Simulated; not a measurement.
# Sn2Lu2Ag2, a composed functional: a self-consistent calculation at fixed positions

Program: an electronic-structure code (development build), plane waves with its own PAW datasets. The cell matches entry 7209347 of the Crystallography Open Database, at 1.043 times its volume per atom.

## Input

Lengths are in Å, energies in eV and positions fractional. Keys for the starting density, mixing and convergence are left out.

```yaml
crystal:
  lattice:
    - [4.70038, 0.0, 0.0]
    - [-2.35019, 4.070651, 0.0]
    - [0.0, 0.0, 7.334013]
  atoms:
    - { symbol: Sn, position: [0.3333, 0.6667, 0.279] }
    - { symbol: Sn, position: [0.6666, 0.3333, 0.779] }
    - { symbol: Lu, position: [0.0, 0.0, 0.0] }
    - { symbol: Lu, position: [0.0, 0.0, 0.5] }
    - { symbol: Ag, position: [0.3333, 0.6667, 0.685] }
    - { symbol: Ag, position: [0.6666, 0.3333, 0.185] }
kpoints:
  mp_grid: { grid: [5, 5, 3], shift: [0.0, 0.0, 0.0] }
magnetization:
  spin_polarized: false
scf:
  occupations: { method: fermi_dirac }
  lower_state_search: "off"
hamiltonian:
  pseudopotentials: { kind: paw }
  xc: { exchange: r2scan, correlation: pbesol }
basis:
  ecutwfc: 500
```

## Result

- Free energy: -56834.4777 eV per cell, -9472.4129 eV per atom (its zero depends on the PAW datasets)
- Energy extrapolated to zero smearing: -56834.4632 eV per cell
- Valence electrons: 116
- k-points at the start of the run: 24
- Spin: not polarised

Electrons near each atom are the smooth valence density's integral over a sphere (radii in Å: Sn 1.40, Lu 1.40, Ag 1.40). The spheres may overlap, only waves up to 11 Å⁻¹ are summed, and the values aren't ionic charges.

| Atom | Electrons |
|---|---|
| Sn 1 | 12.41 |
| Sn 2 | 12.41 |
| Lu 3 | 22.77 |
| Lu 4 | 22.77 |
| Ag 5 | 18.21 |
| Ag 6 | 18.21 |

Long-wave Fourier components of the smooth valence density, as its integral over the cell times exp(-iG·r), in electrons:

| h k l | d, Å | Re | Im |
|---|---|---|---|
| 0 1 0 | 4.071 | 14.4 | 0.00 |
| 1 0 0 | 4.071 | 14.4 | -0.01 |
| 1 -1 0 | 4.071 | 14.4 | -0.01 |
| 0 0 2 | 3.667 | 0.41 | -14.1 |
| 0 1 1 | 3.559 | -6.45 | -12.7 |
| 0 1 -1 | 3.559 | 6.45 | -12.7 |
| 1 0 1 | 3.559 | 6.44 | 12.7 |
| 1 0 -1 | 3.559 | -6.45 | 12.7 |
| 1 -1 1 | 3.559 | -6.44 | -12.7 |
| 1 -1 -1 | 3.559 | 6.45 | -12.7 |
| 0 1 2 | 2.724 | 47.2 | 5.85 |
| 0 1 -2 | 2.724 | 47.2 | -5.85 |
| 1 0 2 | 2.724 | 47.2 | 5.86 |
| 1 0 -2 | 2.724 | 47.2 | -5.85 |

This state isn't known to be the ground state.
